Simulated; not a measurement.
# Cd2Hg2Pt4Pd, a composed functional: a self-consistent calculation at fixed positions

Program: an electronic-structure code (development build), plane waves with its own PAW datasets. The cell is a crystal's, with a point defect. It was generated, and needn't be a real material.

## Input

Lengths are in Å, energies in eV and positions fractional. Keys for the starting density, mixing and convergence are left out.

```yaml
crystal:
  lattice:
    - [3.073178, 5.567214, -0.038967]
    - [3.114535, -1.879432, -0.032978]
    - [0.20348, 0.004322, -6.453103]
  atoms:
    - { symbol: Cd, position: [0.005102, 0.989231, 2.7e-05] }
    - { symbol: Cd, position: [0.498204, 0.512074, 0.997276] }
    - { symbol: Hg, position: [0.246199, 0.749115, 0.502111] }
    - { symbol: Hg, position: [0.744921, 0.257198, 0.503121] }
    - { symbol: Pt, position: [0.156928, 0.488709, 0.20383] }
    - { symbol: Pt, position: [0.672486, 0.000802, 0.218167] }
    - { symbol: Pt, position: [0.328885, 0.006896, 0.795467] }
    - { symbol: Pt, position: [0.843605, 0.504079, 0.792195] }
    - { symbol: Pd, position: [0.403017, 0.281832, 0.422191] }
kpoints:
  mp_grid: { grid: [3, 5, 3], shift: [0.5, 0.5, 0.0] }
magnetization:
  spin_polarized: false
scf:
  occupations: { method: fermi_dirac }
  lower_state_search: "off"
hamiltonian:
  pseudopotentials: { kind: paw }
  xc: { exchange: { slater: 0.11, rpbe: 0.89 }, correlation: pbesol }
basis:
  ecutwfc: 420
```

## Result

- Free energy: -101089.3557 eV per cell, -11232.1506 eV per atom (its zero depends on the PAW datasets)
- Energy extrapolated to zero smearing: -101089.2996 eV per cell
- Valence electrons: 170
- k-points at the start of the run: 23
- Spin: not polarised

Electrons near each atom are the smooth valence density's integral over a sphere (radii in Å: Cd 1.40, Hg 1.40, Pt 1.40, Pd 1.40). The spheres may overlap, only waves up to 11 Å⁻¹ are summed, and the values aren't ionic charges.

| Atom | Electrons |
|---|---|
| Cd 1 | 19.58 |
| Cd 2 | 19.39 |
| Hg 3 | 20.17 |
| Hg 4 | 19.74 |
| Pt 5 | 17.69 |
| Pt 6 | 17.66 |
| Pt 7 | 17.57 |
| Pt 8 | 17.46 |
| Pd 9 | 19.12 |

Long-wave Fourier components of the smooth valence density, as its integral over the cell times exp(-iG·r), in electrons:

| h k l | d, Å | Re | Im |
|---|---|---|---|
| 0 0 1 | 6.450 | 2.75 | -6.93 |
| 1 0 0 | 6.353 | -10.8 | -9.99 |
| 1 0 1 | 4.580 | 9.37 | 10.9 |
| 1 0 -1 | 4.474 | 14.3 | -0.11 |
| 0 1 0 | 3.633 | -3.32 | -12.0 |
| 0 0 2 | 3.225 | 21.1 | 11.1 |
| 0 1 1 | 3.216 | -4.19 | 12.8 |
| 1 -1 0 | 3.208 | -11.9 | -9.80 |
| 2 0 0 | 3.176 | -15.7 | 9.52 |
| 0 1 -1 | 3.117 | 8.10 | 11.5 |
| 1 1 0 | 3.101 | 24.1 | 10.8 |
| 1 0 2 | 2.903 | -1.56 | -14.4 |
| 1 -1 -1 | 2.896 | 5.85 | 11.4 |
| 2 0 1 | 2.876 | 11.2 | -9.70 |

This state isn't known to be the ground state.
